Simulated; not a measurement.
# Cl4Ti2, PBE: a self-consistent calculation at fixed positions

Program: an electronic-structure code (development build), plane waves with its own PAW datasets. The cell is a known structure type with other elements put in, at an estimated volume. It was generated, and needn't be a real material.

## Input

Lengths are in Å, energies in eV and positions fractional. Keys for the starting density, mixing and convergence are left out.

```yaml
crystal:
  lattice:
    - [0.0, 4.893992, 0.0]
    - [4.893992, 0.0, 0.0]
    - [2.446996, 2.446996, -6.119112]
  atoms:
    - { symbol: Cl, position: [0.4156, 0.1656, 0.6688] }
    - { symbol: Cl, position: [0.1656, 0.4156, 0.1688] }
    - { symbol: Cl, position: [0.5844, 0.8344, 0.3312] }
    - { symbol: Cl, position: [0.8344, 0.5844, 0.8312] }
    - { symbol: Ti, position: [0.625, 0.375, 0.25] }
    - { symbol: Ti, position: [0.375, 0.625, 0.75] }
kpoints:
  mp_grid: { grid: [4, 4, 3], shift: [0.0, 0.0, 0.0] }
magnetization:
  spin_polarized: false
scf:
  occupations: { method: gaussian, width: 0.0966 }
  lower_state_search: "off"
hamiltonian:
  pseudopotentials: { kind: paw }
  xc: pbe
basis:
  ecutwfc: 420
```

## Result

- Free energy: -9324.0501 eV per cell, -1554.0083 eV per atom (its zero depends on the PAW datasets)
- Energy extrapolated to zero smearing: -9324.0214 eV per cell
- Valence electrons: 52
- k-points at the start of the run: 17
- Spin: not polarised

Electrons near each atom are the smooth valence density's integral over a sphere (radii in Å: Cl 1.28, Ti 1.40). The spheres may overlap, only waves up to 11 Å⁻¹ are summed, and the values aren't ionic charges.

| Atom | Electrons |
|---|---|
| Cl 1 | 6.29 |
| Cl 2 | 6.29 |
| Cl 3 | 6.29 |
| Cl 4 | 6.29 |
| Ti 5 | 10.79 |
| Ti 6 | 10.79 |

Long-wave Fourier components of the smooth valence density, as its integral over the cell times exp(-iG·r), in electrons:

| h k l | d, Å | Re | Im |
|---|---|---|---|
| 0 1 0 | 4.544 | -16.8 | 0.00 |
| 0 1 1 | 4.544 | -16.8 | 0.00 |
| 1 0 0 | 4.544 | -16.8 | 0.00 |
| 1 0 1 | 4.544 | 16.8 | 0.00 |
| 0 1 2 | 3.134 | 3.31 | 0.00 |
| 0 1 -1 | 3.134 | 3.31 | 0.00 |
| 1 0 2 | 3.134 | 3.31 | 0.00 |
| 1 0 -1 | 3.134 | -3.31 | 0.00 |
| 0 0 2 | 3.060 | -22.4 | 0.00 |
| 1 1 0 | 3.012 | 2.41 | 0.00 |
| 1 1 2 | 3.012 | -2.40 | 0.00 |
| 1 -1 1 | 3.012 | -2.41 | 0.00 |
| 1 -1 -1 | 3.012 | 2.41 | 0.00 |
| 0 2 1 | 2.447 | 22.0 | 0.00 |

This state isn't known to be the ground state.
